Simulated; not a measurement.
# Na3SO4F, PBE: a self-consistent calculation at fixed positions

Program: an electronic-structure code (development build), plane waves with its own PAW datasets. The cell matches entry 9000296 of the Crystallography Open Database, at 0.988 times its volume per atom. It carries a charge of -1 e.

## Input

Lengths are in Å, energies in eV and positions fractional. Keys for the starting density, mixing and convergence are left out.

```yaml
crystal:
  lattice:
    - [4.825997, 0.0, 0.0]
    - [-0.151592, 4.823617, 0.0]
    - [-0.151592, -0.156432, 4.821077]
  atoms:
    - { symbol: Na, position: [0.5, 0.5, 0.0], spin: 0.1111 }
    - { symbol: Na, position: [0.0, 0.5, 0.5], spin: 0.1111 }
    - { symbol: Na, position: [0.5, 0.0, 0.5], spin: 0.1111 }
    - { symbol: S, position: [0.496, 0.496, 0.496], spin: 0.1111 }
    - { symbol: O, position: [0.315, 0.315, 0.315], spin: 0.1111 }
    - { symbol: O, position: [0.671, 0.671, 0.325], spin: 0.1111 }
    - { symbol: O, position: [0.325, 0.671, 0.671], spin: 0.1111 }
    - { symbol: O, position: [0.671, 0.325, 0.671], spin: 0.1111 }
    - { symbol: F, position: [0.0, 0.0, 0.0], spin: 0.1111 }
kpoints:
  mp_grid: { grid: [4, 4, 4], shift: [0.0, 0.0, 0.0] }
magnetization:
  spin_polarized: true
scf:
  occupations: { method: fermi_dirac, width: 0.0707 }
hamiltonian:
  pseudopotentials: { kind: paw }
  xc: pbe
basis:
  ecutwfc: 420
total_charge: -1.0
```

## Result

- Free energy: -8427.5618 eV per cell, -936.3958 eV per atom (its zero depends on the PAW datasets)
- Energy extrapolated to zero smearing: -8427.5540 eV per cell
- Valence electrons: 65
- k-points at the start of the run: 13
- Spin: collinear, with every site's spin moment under 0.01 μB

Electrons near each atom are the smooth valence density's integral over a sphere (radii in Å: Na 1.40, S 1.32, O 0.95, F 0.96). The spheres may overlap, only waves up to 11 Å⁻¹ are summed, and the values aren't ionic charges.

| Atom | Electrons |
|---|---|
| Na 1 | 9.57 |
| Na 2 | 9.57 |
| Na 3 | 9.57 |
| S 4 | 10.86 |
| O 5 | 6.07 |
| O 6 | 6.09 |
| O 7 | 6.09 |
| O 8 | 6.09 |
| F 9 | 6.64 |

Long-wave Fourier components of the smooth valence density, as the integral over the cell of the density times exp(-iG·r), in electrons:

| h k l | d, Å | Re | Im |
|---|---|---|---|
| 0 0 1 | 4.821 | -14.8 | -0.38 |
| 0 1 0 | 4.821 | -14.8 | -0.38 |
| 1 0 0 | 4.821 | -14.8 | -0.38 |
| 0 1 -1 | 3.466 | 6.05 | 0.00 |
| 1 0 -1 | 3.466 | 6.05 | 0.00 |
| 1 -1 0 | 3.466 | 6.05 | 0.00 |
| 1 0 1 | 3.355 | 5.42 | -0.13 |
| 1 1 0 | 3.355 | 5.42 | -0.13 |
| 0 1 1 | 3.355 | 5.42 | -0.13 |
| 1 1 -1 | 2.814 | 21.4 | -12.2 |
| 1 -1 1 | 2.814 | 21.4 | -12.2 |
| 1 -1 -1 | 2.814 | 21.4 | 12.2 |
| 1 1 1 | 2.697 | 20.1 | 12.2 |
| 0 0 2 | 2.410 | 15.4 | -0.44 |

This state isn't known to be the ground state.
